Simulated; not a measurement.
# MnSb2O6, PBE: a self-consistent calculation at fixed positions

Program: an electronic-structure code (development build), plane waves with its own PAW datasets. The cell is strained, with displaced atoms. It was generated, and needn't be a real material.

## Input

Lengths are in Å, energies in eV and positions fractional. Keys for the starting density, mixing and convergence are left out.

```yaml
crystal:
  lattice:
    - [5.325856, 0.021138, 0.012587]
    - [-2.644617, 4.603588, -0.021452]
    - [0.011272, -0.015675, 4.635784]
  atoms:
    - { symbol: Mn, position: [0.009001, 0.007269, 0.006544] }
    - { symbol: Sb, position: [0.376903, 0.663676, 0.517765] }
    - { symbol: Sb, position: [0.643936, 0.343672, 0.488559] }
    - { symbol: O, position: [0.381528, 0.013605, 0.24991] }
    - { symbol: O, position: [0.99597, 0.349469, 0.220927] }
    - { symbol: O, position: [0.66719, 0.659659, 0.266221] }
    - { symbol: O, position: [0.988105, 0.64264, 0.732517] }
    - { symbol: O, position: [0.618711, 0.982526, 0.722184] }
    - { symbol: O, position: [0.337226, 0.322471, 0.716977] }
kpoints:
  mp_grid: { grid: [4, 4, 4], shift: [0.0, 0.5, 0.5] }
magnetization:
  spin_polarized: false
scf:
  occupations: { method: gaussian, width: 0.2089 }
  lower_state_search: "off"
hamiltonian:
  pseudopotentials: { kind: paw }
  xc: pbe
basis:
  ecutwfc: 420
```

## Result

- Free energy: -20264.4349 eV per cell, -2251.6039 eV per atom (its zero depends on the PAW datasets)
- Energy extrapolated to zero smearing: -20264.3357 eV per cell
- Valence electrons: 81
- k-points at the start of the run: 32
- Spin: not polarised

Electrons near each atom are the smooth valence density's integral over a sphere (radii in Å: Mn 1.40, Sb 1.40, O 0.95). The spheres may overlap, only waves up to 11 Å⁻¹ are summed, and the values aren't ionic charges.

| Atom | Electrons |
|---|---|
| Mn 1 | 14.01 |
| Sb 2 | 13.93 |
| Sb 3 | 13.91 |
| O 4 | 5.67 |
| O 5 | 5.53 |
| O 6 | 5.79 |
| O 7 | 5.60 |
| O 8 | 5.79 |
| O 9 | 5.80 |

Long-wave Fourier components of the smooth valence density, as its integral over the cell times exp(-iG·r), in electrons:

| h k l | d, Å | Re | Im |
|---|---|---|---|
| 0 0 1 | 4.636 | -12.3 | -0.22 |
| 1 0 0 | 4.629 | -5.25 | 0.89 |
| 0 1 0 | 4.614 | -0.71 | -0.61 |
| 1 -1 0 | 4.597 | 3.51 | -0.70 |
| 0 1 -1 | 3.281 | 22.1 | -1.02 |
| 1 0 1 | 3.277 | 27.3 | -2.33 |
| 1 -1 1 | 3.276 | 13.7 | 0.01 |
| 1 0 -1 | 3.274 | 22.1 | -0.85 |
| 0 1 1 | 3.259 | 18.5 | -1.85 |
| 1 -1 -1 | 3.252 | 15.4 | 0.58 |
| 1 1 0 | 2.673 | 9.26 | -2.95 |
| 2 -1 0 | 2.663 | 14.5 | -2.18 |
| 1 -2 0 | 2.655 | 13.5 | 0.69 |
| 1 1 -1 | 2.319 | 11.7 | -0.35 |

This state isn't known to be the ground state.
